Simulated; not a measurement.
# Yb2Fe4, PBE +U: a self-consistent calculation at fixed positions

Program: an electronic-structure code (development build), plane waves with its own PAW datasets. The cell is strained, with displaced atoms. It was generated, and needn't be a real material.

## Input

Lengths are in Å, energies in eV and positions fractional. Keys for the starting density, mixing and convergence are left out.

```yaml
crystal:
  lattice:
    - [0.006241, 3.722882, 3.538485]
    - [3.657796, 0.01718, 3.527546]
    - [3.577467, 3.631614, 0.097509]
  atoms:
    - { symbol: Yb, position: [0.030049, 0.993785, 0.979413] }
    - { symbol: Yb, position: [0.226007, 0.253443, 0.270587] }
    - { symbol: Fe, position: [0.661782, 0.622777, 0.579291] }
    - { symbol: Fe, position: [0.134648, 0.603508, 0.601823] }
    - { symbol: Fe, position: [0.60326, 0.627371, 0.142946] }
    - { symbol: Fe, position: [0.571299, 0.120544, 0.677489] }
kpoints:
  mp_grid: { grid: [4, 4, 5], shift: [0.5, 0.5, 0.0] }
magnetization:
  spin_polarized: true
scf:
  occupations: { method: fermi_dirac, width: 0.0828 }
hamiltonian:
  pseudopotentials: { kind: paw }
  xc: pbe
  hubbard:
    projectors: all-electron-ortho-atomic
    sites:
      - { species: Fe, l: d, u_eff: 3.69 }
      - { species: Yb, l: f, u_eff: 4.89 }
basis:
  ecutwfc: 420
```

## Result

- Free energy: -45499.4576 eV per cell, -7583.2429 eV per atom (its zero depends on the PAW datasets)
- Energy extrapolated to zero smearing: -45499.4216 eV per cell
- Valence electrons: 112
- k-points at the start of the run: 40
- Spin: collinear
- Total spin moment of the cell: about 5.2 μB

Electrons near each atom are the smooth valence density's integral over a sphere (radii in Å: Yb 1.40, Fe 1.40). The spheres may overlap, only waves up to 11 Å⁻¹ are summed, and the values aren't ionic charges. The spin moments are the program's own, from other spheres that don't overlap.

| Atom | Electrons | Spin moment, μB |
|---|---|---|
| Yb 1 | 22.45 | -0.01 |
| Yb 2 | 22.43 | -0.03 |
| Fe 3 | 15.79 | 2.61 |
| Fe 4 | 15.86 | -2.50 |
| Fe 5 | 15.84 | 2.56 |
| Fe 6 | 15.82 | 2.62 |

Long-wave Fourier components of the smooth valence density, as its integral over the cell times exp(-iG·r), in electrons:

| h k l | d, Å | Re | Im |
|---|---|---|---|
| 1 1 1 | 4.190 | 2.58 | -1.43 |
| 1 0 0 | 4.176 | 1.14 | -7.64 |
| 0 1 0 | 4.160 | -0.77 | -0.87 |
| 0 0 1 | 4.038 | -3.20 | -0.85 |
| 1 0 1 | 3.667 | -0.60 | -1.55 |
| 0 1 1 | 3.613 | 12.6 | 6.18 |
| 1 1 0 | 3.482 | -6.60 | -5.48 |
| 1 -1 0 | 2.601 | 29.7 | -2.90 |
| 2 1 1 | 2.565 | 28.7 | 4.43 |
| 1 1 2 | 2.547 | 29.0 | -2.11 |
| 1 2 1 | 2.539 | 28.9 | 1.92 |
| 0 1 -1 | 2.487 | 29.3 | -7.08 |
| 1 0 -1 | 2.477 | 24.8 | 0.28 |
| 2 0 1 | 2.224 | 23.1 | 22.7 |

A later search on this cell and these settings reached a lower state, so the state above isn't the ground state.
